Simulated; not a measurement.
# SrBr2, PBE with spin-orbit coupling: a self-consistent calculation at fixed positions

Program: an electronic-structure code (development build), plane waves with its own PAW datasets. The cell is a known structure type with other elements put in, at an estimated volume. It was generated, and needn't be a real material.

## Input

Lengths are in Å, energies in eV and positions fractional. Keys for the starting density, mixing and convergence are left out.

```yaml
crystal:
  lattice:
    - [0.0, 3.649699, 3.649699]
    - [3.649699, 0.0, 3.649699]
    - [3.649699, 3.649699, 0.0]
  atoms:
    - { symbol: Sr, position: [0.0, 0.0, 0.0] }
    - { symbol: Br, position: [0.25, 0.25, 0.25] }
    - { symbol: Br, position: [0.75, 0.75, 0.75] }
kpoints:
  mp_grid: { grid: [4, 4, 4], shift: [0.0, 0.0, 0.0] }
magnetization:
  noncollinear: true
  spin_orbit: true
scf:
  occupations: { method: methfessel_paxton, width: 0.0338 }
hamiltonian:
  pseudopotentials: { kind: paw_fr }
  xc: pbe
basis:
  ecutwfc: 420
```

## Result

- Free energy: -9118.2892 eV per cell, -3039.4297 eV per atom (its zero depends on the PAW datasets)
- Energy extrapolated to zero smearing: -9118.2892 eV per cell
- Valence electrons: 24
- k-points at the start of the run: 8
- Spin: spinor wavefunctions, with every site's spin moment under 0.01 μB

Electrons near each atom are the smooth valence density's integral over a sphere (radii in Å: Sr 1.40, Br 1.40). The spheres may overlap, only waves up to 11 Å⁻¹ are summed, and the values aren't ionic charges.

| Atom | Electrons |
|---|---|
| Sr 1 | 7.97 |
| Br 2 | 6.15 |
| Br 3 | 6.15 |

Long-wave Fourier components of the smooth valence density, as the integral over the cell of the density times exp(-iG·r), in electrons:

| h k l | d, Å | Re | Im |
|---|---|---|---|
| 0 1 0 | 4.214 | 6.31 | 0.00 |
| 1 0 0 | 4.214 | 6.31 | 0.00 |
| 0 0 1 | 4.214 | 6.31 | 0.00 |
| 1 1 1 | 4.214 | 6.31 | 0.00 |
| 0 1 1 | 3.650 | -2.24 | 0.00 |
| 1 0 1 | 3.650 | -2.24 | 0.00 |
| 1 1 0 | 3.650 | -2.24 | 0.00 |
| 1 -1 0 | 2.581 | 7.93 | 0.00 |
| 0 1 -1 | 2.581 | 7.93 | 0.00 |
| 1 0 -1 | 2.581 | 7.93 | 0.00 |
| 1 2 1 | 2.581 | 7.93 | 0.00 |
| 2 1 1 | 2.581 | 7.93 | 0.00 |
| 1 1 2 | 2.581 | 7.93 | 0.00 |
| 1 -1 1 | 2.201 | 2.87 | 0.00 |

This state isn't known to be the ground state.
